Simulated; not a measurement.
# Pd8B4, PBE: a self-consistent calculation at fixed positions

Program: an electronic-structure code (development build), plane waves with its own PAW datasets. The cell is a known structure type with other elements put in, then strained and with its atoms displaced. It was generated, and needn't be a real material.

## Input

Lengths are in Å, energies in eV and positions fractional. Keys for the starting density, mixing and convergence are left out.

```yaml
crystal:
  lattice:
    - [5.652304, -0.027271, -0.012486]
    - [-0.020026, 3.997559, -0.056608]
    - [-0.017139, -0.10582, 7.639832]
  atoms:
    - { symbol: Pd, position: [0.163995, 0.231198, 0.57979] }
    - { symbol: Pd, position: [0.33545, 0.737748, 0.070843] }
    - { symbol: Pd, position: [0.669719, 0.272618, 0.914804] }
    - { symbol: Pd, position: [0.838652, 0.756764, 0.42193] }
    - { symbol: Pd, position: [0.024452, 0.237964, 0.192356] }
    - { symbol: Pd, position: [0.476358, 0.742949, 0.696432] }
    - { symbol: Pd, position: [0.528205, 0.253919, 0.294973] }
    - { symbol: Pd, position: [0.973011, 0.739801, 0.797647] }
    - { symbol: B, position: [0.722837, 0.264432, 0.593707] }
    - { symbol: B, position: [0.7799, 0.747751, 0.1034] }
    - { symbol: B, position: [0.223518, 0.245668, 0.90635] }
    - { symbol: B, position: [0.280544, 0.755563, 0.397456] }
kpoints:
  mp_grid: { grid: [3, 5, 3], shift: [0.5, 0.5, 0.0] }
magnetization:
  spin_polarized: false
scf:
  occupations: { method: fermi_dirac }
  lower_state_search: "off"
hamiltonian:
  pseudopotentials: { kind: paw }
  xc: pbe
basis:
  ecutwfc: 420
```

## Result

- Free energy: -56403.6256 eV per cell, -4700.3021 eV per atom (its zero depends on the PAW datasets)
- Energy extrapolated to zero smearing: -56403.5395 eV per cell
- Valence electrons: 156
- k-points at the start of the run: 23
- Spin: not polarised

Electrons near each atom are the smooth valence density's integral over a sphere (radii in Å: Pd 1.40, B 1.15). The spheres may overlap, only waves up to 11 Å⁻¹ are summed, and the values aren't ionic charges.

| Atom | Electrons |
|---|---|
| Pd 1 | 17.20 |
| Pd 2 | 17.23 |
| Pd 3 | 17.22 |
| Pd 4 | 17.22 |
| Pd 5 | 17.17 |
| Pd 6 | 17.16 |
| Pd 7 | 17.15 |
| Pd 8 | 17.17 |
| B 9 | 2.27 |
| B 10 | 2.26 |
| B 11 | 2.27 |
| B 12 | 2.24 |

Long-wave Fourier components of the smooth valence density, as its integral over the cell times exp(-iG·r), in electrons:

| h k l | d, Å | Re | Im |
|---|---|---|---|
| 0 0 1 | 7.638 | 0.72 | 1.32 |
| 1 0 0 | 5.652 | 0.75 | 0.81 |
| 1 0 -1 | 4.553 | -6.95 | -0.52 |
| 1 0 1 | 4.533 | -6.92 | -0.48 |
| 0 1 0 | 3.996 | -1.69 | 0.19 |
| 0 0 2 | 3.819 | -11.3 | -1.34 |
| 0 1 -1 | 3.582 | 17.4 | 1.13 |
| 0 1 1 | 3.501 | -24.9 | -3.00 |
| 1 -1 0 | 3.278 | 3.07 | -1.78 |
| 1 1 0 | 3.248 | 3.70 | -2.25 |
| 1 0 -2 | 3.171 | 35.1 | -1.61 |
| 1 0 2 | 3.157 | -33.4 | -2.51 |
| 1 -1 1 | 3.035 | -27.6 | -0.10 |
| 1 1 -1 | 3.017 | 26.6 | -0.05 |

This state isn't known to be the ground state.
